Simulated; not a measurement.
# TlCr, r2SCAN: a self-consistent calculation at fixed positions

Program: an electronic-structure code (development build), plane waves with its own PAW datasets. The cell is a known structure type with other elements put in, then strained and with its atoms displaced. It was generated, and needn't be a real material.

## Input

Lengths are in Å, energies in eV and positions fractional. Keys for the starting density, mixing and convergence are left out.

```yaml
crystal:
  lattice:
    - [4.141938, 0.071345, 0.019659]
    - [0.071345, 4.138819, -0.172044]
    - [0.019659, -0.172044, 4.297988]
  atoms:
    - { symbol: Tl, position: [0.962011, 0.030162, 0.994466] }
    - { symbol: Cr, position: [0.502626, 0.559284, 0.469099] }
kpoints:
  mp_grid: { grid: [4, 4, 4], shift: [0.5, 0.0, 0.5] }
magnetization:
  spin_polarized: false
scf:
  occupations: { method: fermi_dirac }
  lower_state_search: "off"
hamiltonian:
  pseudopotentials: { kind: paw }
  xc: r2scan
basis:
  ecutwfc: 500
```

## Result

- Free energy: -14835.1882 eV per cell, -7417.5941 eV per atom (its zero depends on the PAW datasets)
- Energy extrapolated to zero smearing: -14835.0984 eV per cell
- Valence electrons: 27
- k-points at the start of the run: 32
- Spin: not polarised

Electrons near each atom are the smooth valence density's integral over a sphere (radii in Å: Tl 1.40, Cr 1.40). The spheres may overlap, only waves up to 11 Å⁻¹ are summed, and the values aren't ionic charges.

| Atom | Electrons |
|---|---|
| Tl 1 | 11.14 |
| Cr 2 | 12.55 |

Long-wave Fourier components of the smooth valence density, as its integral over the cell times exp(-iG·r), in electrons:

| h k l | d, Å | Re | Im |
|---|---|---|---|
| 0 0 1 | 4.287 | -1.66 | -1.84 |
| 1 0 0 | 4.140 | -2.17 | 2.34 |
| 0 1 0 | 4.127 | -1.30 | 2.29 |
| 0 1 -1 | 3.102 | 15.0 | -6.71 |
| 1 0 1 | 2.995 | 15.8 | 3.50 |
| 1 1 0 | 2.975 | 15.4 | -3.19 |
| 1 0 -1 | 2.961 | 15.6 | -0.57 |
| 1 -1 0 | 2.873 | 14.4 | 5.86 |
| 0 1 1 | 2.859 | 15.3 | -2.60 |
| 1 1 -1 | 2.505 | -1.29 | 4.60 |
| 1 -1 1 | 2.461 | -2.08 | -1.82 |
| 1 1 1 | 2.388 | -2.64 | 1.96 |
| 1 -1 -1 | 2.318 | -3.16 | 0.62 |
| 0 0 2 | 2.143 | 11.0 | 3.02 |

A later search on this cell and these settings reached a state 2.1 meV per atom lower, so the state above isn't the ground state.
